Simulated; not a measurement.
# Mn2Si2, PBE: a self-consistent calculation at fixed positions

Program: an electronic-structure code (development build), plane waves with its own PAW datasets. The cell is a known structure type with other elements put in, at an estimated volume, with no exact symmetry. It was generated, and needn't be a real material.

## Input

Lengths are in Å, energies in eV and positions fractional. Keys for the starting density, mixing and convergence are left out.

```yaml
crystal:
  lattice:
    - [-0.060168, 2.48067, 2.396952]
    - [2.333162, -0.059754, 2.396538]
    - [4.733948, 5.028138, -0.187134]
  atoms:
    - { symbol: Mn, position: [0.00459, 0.999126, 0.4952925], spin: 2.91, spin_axis: [-0.71252, 0.65406, -0.254] }
    - { symbol: Si, position: [0.245661, 0.243577, 0.125564] }
    - { symbol: Mn, position: [0.00459, 0.999126, 0.9952925], spin: 2.91, spin_axis: [-0.01364, 0.39244, -0.91968] }
    - { symbol: Si, position: [0.245661, 0.243577, 0.625564] }
kpoints:
  mp_grid: { grid: [6, 6, 3], shift: [0.5, 0.0, 0.0] }
magnetization:
  noncollinear: true
  spin_orbit: false
scf:
  occupations: { method: fermi_dirac, width: 0.0965 }
hamiltonian:
  pseudopotentials: { kind: paw }
  xc: pbe
basis:
  ecutwfc: 420
```

## Result

The moments were held by a constraint that the input above leaves out: spin_locking {"lock_directions": true}.

- Free energy: -9064.6553 eV per cell, -2266.1638 eV per atom (its zero depends on the PAW datasets)
- Energy extrapolated to zero smearing: -9064.6016 eV per cell
- Valence electrons: 38
- k-points at the start of the run: 54
- Spin: spinor wavefunctions
- Total spin moment of the cell: about (-1.2, 1.7, -1.9) μB

Electrons near each atom are the smooth valence density's integral over a sphere (radii in Å: Mn 1.40, Si 1.40). The spheres may overlap, only waves up to 11 Å⁻¹ are summed, and the values aren't ionic charges. The spin moments are the program's own, under a smooth weight round each atom that overlaps its neighbours', so an atom can show some of a neighbour's spin and they needn't add up to the total.

| Atom | Electrons | Spin moment (x, y, z), μB |
|---|---|---|
| Mn 1 | 15.24 | -1.15, 1.05, -0.40 |
| Si 2 | 4.34 | -0.01, 0.04, -0.07 |
| Mn 3 | 15.24 | -0.01, 0.63, -1.49 |
| Si 4 | 4.34 | -0.05, 0.05, -0.03 |

Long-wave Fourier components of the smooth valence density, as its integral over the cell times exp(-iG·r), in electrons:

| h k l | d, Å | Re | Im |
|---|---|---|---|
| 0 0 2 | 2.888 | 20.3 | -0.81 |
| 1 0 0 | 2.839 | 20.2 | -2.48 |
| 0 1 0 | 2.832 | 20.2 | -1.78 |
| 1 1 2 | 2.744 | 19.5 | 2.33 |
| 1 0 2 | 2.526 | 17.3 | 0.49 |
| 1 1 0 | 2.441 | 17.0 | -0.52 |
| 0 1 2 | 2.379 | 16.7 | 1.07 |
| 0 1 -2 | 1.789 | 13.1 | -0.72 |
| 1 -1 0 | 1.742 | 12.7 | -0.44 |
| 1 0 -2 | 1.738 | 12.6 | -1.15 |
| 2 1 2 | 1.723 | 12.4 | 0.09 |
| 1 1 4 | 1.722 | 12.3 | 1.22 |
| 1 2 2 | 1.671 | 12.0 | 0.50 |
| 1 0 4 | 1.526 | 10.6 | 0.45 |
